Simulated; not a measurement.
# Ir2V2, PBE: a self-consistent calculation at fixed positions

Program: an electronic-structure code (development build), plane waves with its own PAW datasets. The cell is disordered. It was generated, and needn't be a real material.

## Input

Lengths are in Å, energies in eV and positions fractional. Keys for the starting density, mixing and convergence are left out.

```yaml
crystal:
  lattice:
    - [4.05899, -0.745972, -0.329694]
    - [0.758624, 3.285769, -0.437315]
    - [0.201012, -0.039639, 4.260902]
  atoms:
    - { symbol: Ir, position: [0.98102, 0.31826, 0.659928] }
    - { symbol: Ir, position: [0.478351, 0.748295, 0.597897] }
    - { symbol: V, position: [0.167819, 0.82227, 0.095746] }
    - { symbol: V, position: [0.648929, 0.271883, 0.131235] }
kpoints:
  mp_grid: { grid: [4, 5, 4], shift: [0.5, 0.0, 0.0] }
magnetization:
  spin_polarized: false
scf:
  occupations: { method: fermi_dirac }
  lower_state_search: "off"
hamiltonian:
  pseudopotentials: { kind: paw }
  xc: pbe
basis:
  ecutwfc: 420
```

## Result

- Free energy: -29695.3292 eV per cell, -7423.8323 eV per atom (its zero depends on the PAW datasets)
- Energy extrapolated to zero smearing: -29695.2378 eV per cell
- Valence electrons: 60
- k-points at the start of the run: 40
- Spin: not polarised

Electrons near each atom are the smooth valence density's integral over a sphere (radii in Å: Ir 1.40, V 1.40). The spheres may overlap, only waves up to 11 Å⁻¹ are summed, and the values aren't ionic charges.

| Atom | Electrons |
|---|---|
| Ir 1 | 16.20 |
| Ir 2 | 16.22 |
| V 3 | 12.54 |
| V 4 | 12.47 |

Long-wave Fourier components of the smooth valence density, as its integral over the cell times exp(-iG·r), in electrons:

| h k l | d, Å | Re | Im |
|---|---|---|---|
| 0 0 1 | 4.230 | -2.03 | 4.98 |
| 1 0 0 | 4.133 | -0.98 | -0.88 |
| 0 1 0 | 3.369 | -1.98 | 0.17 |
| 1 0 -1 | 2.994 | 2.21 | -4.94 |
| 1 0 1 | 2.920 | 3.32 | 2.95 |
| 0 1 -1 | 2.813 | 4.28 | 1.98 |
| 1 1 0 | 2.679 | 13.0 | -13.0 |
| 1 -1 0 | 2.548 | -14.7 | 4.17 |
| 0 1 1 | 2.487 | 3.75 | -6.08 |
| 1 1 -1 | 2.392 | -2.94 | 22.1 |
| 1 -1 1 | 2.264 | -18.9 | -14.4 |
| 1 1 1 | 2.153 | 20.2 | 2.14 |
| 0 0 2 | 2.115 | 1.14 | -23.1 |
| 1 -1 -1 | 2.110 | 10.4 | -16.7 |

This state isn't known to be the ground state.
